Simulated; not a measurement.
# Au2Se4Ce2, PBE: a self-consistent calculation at fixed positions

Program: an electronic-structure code (development build), plane waves with its own PAW datasets. The cell is a known structure type with other elements put in, then strained and with its atoms displaced. It was generated, and needn't be a real material.

## Input

Lengths are in Å, energies in eV and positions fractional. Keys for the starting density, mixing and convergence are left out.

```yaml
crystal:
  lattice:
    - [7.482536, 0.0099, -0.037591]
    - [0.0099, 7.289578, -0.014697]
    - [-0.017895, -0.006996, 3.528574]
  atoms:
    - { symbol: Au, position: [0.508095, 0.990887, 0.037803] }
    - { symbol: Au, position: [0.00309, 0.48562, 0.965787] }
    - { symbol: Se, position: [0.328447, 0.157446, 0.519998] }
    - { symbol: Se, position: [0.851373, 0.360635, 0.511882] }
    - { symbol: Se, position: [0.650737, 0.865104, 0.432907] }
    - { symbol: Se, position: [0.152069, 0.651206, 0.523618] }
    - { symbol: Ce, position: [0.981626, 0.01007, 0.016768] }
    - { symbol: Ce, position: [0.488428, 0.48802, 0.012947] }
kpoints:
  mp_grid: { grid: [3, 3, 5], shift: [0.5, 0.5, 0.0] }
magnetization:
  spin_polarized: false
scf:
  occupations: { method: fermi_dirac }
  lower_state_search: "off"
hamiltonian:
  pseudopotentials: { kind: paw }
  xc: pbe
basis:
  ecutwfc: 420
```

## Result

- Free energy: -61327.3732 eV per cell, -7665.9216 eV per atom (its zero depends on the PAW datasets)
- Energy extrapolated to zero smearing: -61327.0419 eV per cell
- Valence electrons: 126
- k-points at the start of the run: 23
- Spin: not polarised

Electrons near each atom are the smooth valence density's integral over a sphere (radii in Å: Au 1.40, Se 1.40, Ce 1.40). The spheres may overlap, only waves up to 11 Å⁻¹ are summed, and the values aren't ionic charges.

| Atom | Electrons |
|---|---|
| Au 1 | 18.56 |
| Au 2 | 18.44 |
| Se 3 | 15.13 |
| Se 4 | 15.56 |
| Se 5 | 16.03 |
| Se 6 | 15.28 |
| Ce 7 | 9.29 |
| Ce 8 | 9.28 |

Long-wave Fourier components of the smooth valence density, as its integral over the cell times exp(-iG·r), in electrons:

| h k l | d, Å | Re | Im |
|---|---|---|---|
| 1 0 0 | 7.482 | 1.67 | -0.27 |
| 0 1 0 | 7.290 | -0.08 | -2.57 |
| 1 1 0 | 5.228 | -35.0 | 0.25 |
| 1 -1 0 | 5.214 | -33.1 | 5.57 |
| 2 0 0 | 3.741 | 21.1 | -0.79 |
| 0 2 0 | 3.645 | 26.1 | 5.47 |
| 0 0 1 | 3.528 | -9.48 | -2.13 |
| 2 1 0 | 3.332 | 32.1 | -2.21 |
| 2 -1 0 | 3.325 | -35.4 | -3.94 |
| 1 2 0 | 3.280 | -36.8 | 2.98 |
| 1 -2 0 | 3.273 | 35.8 | 6.77 |
| 1 0 -1 | 3.204 | -7.80 | -6.79 |
| 0 1 -1 | 3.181 | -3.63 | 9.53 |
| 1 0 1 | 3.179 | 4.22 | 11.0 |

This state isn't known to be the ground state.
